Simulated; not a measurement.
# NaTeZr2F11, r2SCAN: a self-consistent calculation at fixed positions

Program: an electronic-structure code (development build), plane waves with its own PAW datasets. The cell is a known structure type with other elements put in, at an estimated volume. It was generated, and needn't be a real material.

## Input

Lengths are in Å, energies in eV and positions fractional. Keys for the starting density, mixing and convergence are left out.

```yaml
crystal:
  lattice:
    - [4.670778, 3.462899, 0.0]
    - [4.670778, -3.462899, 0.0]
    - [3.533077, 0.0, -7.161223]
  atoms:
    - { symbol: Na, position: [0.0, 0.0, 0.0] }
    - { symbol: Te, position: [0.0, 0.0, 0.5] }
    - { symbol: Zr, position: [0.5049, 0.5049, 0.76426] }
    - { symbol: Zr, position: [0.4951, 0.4951, 0.23574] }
    - { symbol: F, position: [0.5, 0.5, 0.5] }
    - { symbol: F, position: [0.3292, 0.6708, 0.0] }
    - { symbol: F, position: [0.6708, 0.3292, 0.0] }
    - { symbol: F, position: [0.2479, 0.2479, 0.3506] }
    - { symbol: F, position: [0.7521, 0.7521, 0.6494] }
    - { symbol: F, position: [0.2668, 0.2668, 0.8905] }
    - { symbol: F, position: [0.7332, 0.7332, 0.1095] }
    - { symbol: F, position: [0.222, 0.8088, 0.6876] }
    - { symbol: F, position: [0.1912, 0.778, 0.3124] }
    - { symbol: F, position: [0.778, 0.1912, 0.3124] }
    - { symbol: F, position: [0.8088, 0.222, 0.6876] }
kpoints:
  mp_grid: { grid: [4, 4, 3], shift: [0.0, 0.0, 0.5] }
magnetization:
  spin_polarized: false
scf:
  occupations: { method: fermi_dirac }
  lower_state_search: "off"
hamiltonian:
  pseudopotentials: { kind: paw }
  xc: r2scan
basis:
  ecutwfc: 500
```

## Result

- Free energy: -25794.5094 eV per cell, -1719.6340 eV per atom (its zero depends on the PAW datasets)
- Energy extrapolated to zero smearing: -25794.3732 eV per cell
- Valence electrons: 126
- k-points at the start of the run: 17
- Spin: not polarised

Electrons near each atom are the smooth valence density's integral over a sphere (radii in Å: Na 1.40, Te 1.40, Zr 1.40, F 0.96). The spheres may overlap, only waves up to 11 Å⁻¹ are summed, and the values aren't ionic charges.

| Atom | Electrons |
|---|---|
| Na 1 | 8.32 |
| Te 2 | 14.15 |
| Zr 3 | 10.15 |
| Zr 4 | 10.15 |
| F 5 | 6.78 |
| F 6 | 6.77 |
| F 7 | 6.77 |
| F 8 | 6.78 |
| F 9 | 6.78 |
| F 10 | 6.75 |
| F 11 | 6.75 |
| F 12 | 6.78 |
| F 13 | 6.78 |
| F 14 | 6.78 |
| F 15 | 6.78 |

Long-wave Fourier components of the smooth valence density, as its integral over the cell times exp(-iG·r), in electrons:

| h k l | d, Å | Re | Im |
|---|---|---|---|
| 0 0 1 | 7.161 | -4.92 | 0.00 |
| 1 0 0 | 5.338 | -4.15 | 0.00 |
| 0 1 0 | 5.338 | -4.15 | 0.00 |
| 0 1 1 | 5.010 | -11.9 | 0.00 |
| 1 0 1 | 5.010 | -11.9 | 0.00 |
| 1 1 1 | 4.613 | -4.86 | 0.00 |
| 1 1 0 | 4.189 | 52.8 | 0.00 |
| 0 1 -1 | 3.797 | -6.40 | 0.00 |
| 1 0 -1 | 3.797 | -6.40 | 0.00 |
| 1 1 2 | 3.627 | 1.61 | 0.00 |
| 0 0 2 | 3.581 | 4.00 | 0.00 |
| 1 -1 0 | 3.463 | 33.3 | 0.00 |
| 0 1 2 | 3.459 | 36.3 | 0.00 |
| 1 0 2 | 3.459 | 36.3 | 0.00 |

This state isn't known to be the ground state.
